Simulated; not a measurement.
# KNdS2, PBE: a self-consistent calculation at fixed positions

Program: an electronic-structure code (development build), plane waves with its own PAW datasets. The cell is a known structure type with other elements put in, then strained and with its atoms displaced. It was generated, and needn't be a real material.

## Input

Lengths are in Å, energies in eV and positions fractional. Keys for the starting density, mixing and convergence are left out.

```yaml
crystal:
  lattice:
    - [2.113258, 3.61047, -0.03736]
    - [-2.010541, 3.551166, 0.019908]
    - [-0.135718, -2.405066, 7.380389]
  atoms:
    - { symbol: K, position: [0.980267, 0.011216, 0.001925] }
    - { symbol: Nd, position: [0.483653, 0.507727, 0.49763] }
    - { symbol: S, position: [0.242849, 0.216755, 0.702846] }
    - { symbol: S, position: [0.73809, 0.782917, 0.28918] }
kpoints:
  mp_grid: { grid: [5, 5, 3], shift: [0.0, 0.5, 0.0] }
magnetization:
  spin_polarized: false
scf:
  occupations: { method: fermi_dirac }
  lower_state_search: "off"
hamiltonian:
  pseudopotentials: { kind: paw }
  xc: pbe
basis:
  ecutwfc: 420
```

## Result

- Free energy: -10678.6166 eV per cell, -2669.6542 eV per atom (its zero depends on the PAW datasets)
- Energy extrapolated to zero smearing: -10678.3010 eV per cell
- Valence electrons: 35
- k-points at the start of the run: 38
- Spin: not polarised

Electrons near each atom are the smooth valence density's integral over a sphere (radii in Å: K 1.40, Nd 1.40, S 1.32). The spheres may overlap, only waves up to 11 Å⁻¹ are summed, and the values aren't ionic charges.

| Atom | Electrons |
|---|---|
| K 1 | 7.85 |
| Nd 2 | 11.50 |
| S 3 | 5.37 |
| S 4 | 5.36 |

Long-wave Fourier components of the smooth valence density, as its integral over the cell times exp(-iG·r), in electrons:

| h k l | d, Å | Re | Im |
|---|---|---|---|
| 0 0 1 | 7.372 | -6.96 | -0.35 |
| 0 0 2 | 3.686 | 7.88 | -0.21 |
| 1 0 0 | 3.555 | -2.16 | -0.09 |
| 1 1 -1 | 3.536 | -1.49 | 0.09 |
| 0 1 0 | 3.496 | -0.56 | -0.02 |
| 1 0 -1 | 3.465 | 6.84 | 1.23 |
| 1 1 0 | 3.401 | 6.72 | 0.32 |
| 0 1 -1 | 3.341 | 6.56 | -0.65 |
| 1 1 -2 | 3.011 | 16.8 | 0.60 |
| 0 1 1 | 3.004 | 16.4 | -0.51 |
| 1 0 1 | 2.991 | 16.7 | 1.77 |
| 1 0 -2 | 2.837 | 1.23 | 0.28 |
| 1 1 1 | 2.777 | 0.85 | -0.03 |
| 0 1 -2 | 2.730 | 0.31 | 0.17 |

This state isn't known to be the ground state.
